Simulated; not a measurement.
# TbP, PBE: a self-consistent calculation at fixed positions

Program: an electronic-structure code (development build), plane waves with its own PAW datasets. The cell is a known structure type with other elements put in, at an estimated volume. It was generated, and needn't be a real material.

## Input

Lengths are in Å, energies in eV and positions fractional. Keys for the starting density, mixing and convergence are left out.

```yaml
crystal:
  lattice:
    - [0.0, 2.80062564, 2.80062564]
    - [2.80062564, 0.0, 2.80062564]
    - [2.80062564, 2.80062564, 0.0]
  atoms:
    - { symbol: Tb, position: [0.0, 0.0, 0.0], spin: 6.0 }
    - { symbol: P, position: [0.5, 0.5, 0.5] }
kpoints:
  mp_grid: { grid: [6, 6, 6], shift: [0.0, 0.0, 0.0] }
magnetization:
  spin_polarized: true
scf:
  occupations: { method: fermi_dirac }
hamiltonian:
  pseudopotentials: { kind: paw }
  xc: pbe
basis:
  ecutwfc: 420
```

## Result

- Free energy: -10702.6087 eV per cell, -5351.3044 eV per atom (its zero depends on the PAW datasets)
- Energy extrapolated to zero smearing: -10702.5351 eV per cell
- Valence electrons: 24
- k-points at the start of the run: 16
- Spin: collinear
- Total spin moment of the cell: about 6.0 μB

Electrons near each atom are the smooth valence density's integral over a sphere (radii in Å: Tb 1.40, P 1.39). The spheres may overlap, only waves up to 11 Å⁻¹ are summed, and the values aren't ionic charges. The spin moments are the program's own, from other spheres that don't overlap.

| Atom | Electrons | Spin moment, μB |
|---|---|---|
| Tb 1 | 16.78 | 5.95 |
| P 2 | 4.68 | -0.01 |

Long-wave Fourier components of the smooth valence density, as its integral over the cell times exp(-iG·r), in electrons:

| h k l | d, Å | Re | Im |
|---|---|---|---|
| 0 0 1 | 3.234 | 9.99 | 0.00 |
| 0 1 0 | 3.234 | 9.99 | 0.00 |
| 1 0 0 | 3.234 | 9.99 | 0.00 |
| 1 1 1 | 3.234 | 9.99 | 0.00 |
| 0 1 1 | 2.801 | 12.4 | 0.00 |
| 1 0 1 | 2.801 | 12.4 | 0.00 |
| 1 1 0 | 2.801 | 12.4 | 0.00 |
| 0 1 -1 | 1.980 | 7.76 | 0.00 |
| 1 0 -1 | 1.980 | 7.76 | 0.00 |
| 1 1 2 | 1.980 | 7.76 | 0.00 |
| 1 -1 0 | 1.980 | 7.76 | 0.00 |
| 1 2 1 | 1.980 | 7.76 | 0.00 |
| 2 1 1 | 1.980 | 7.76 | 0.00 |
| 0 1 2 | 1.689 | 5.95 | 0.00 |

This state isn't known to be the ground state. An open f shell has many self-consistent states, and a run often ends in a higher one.
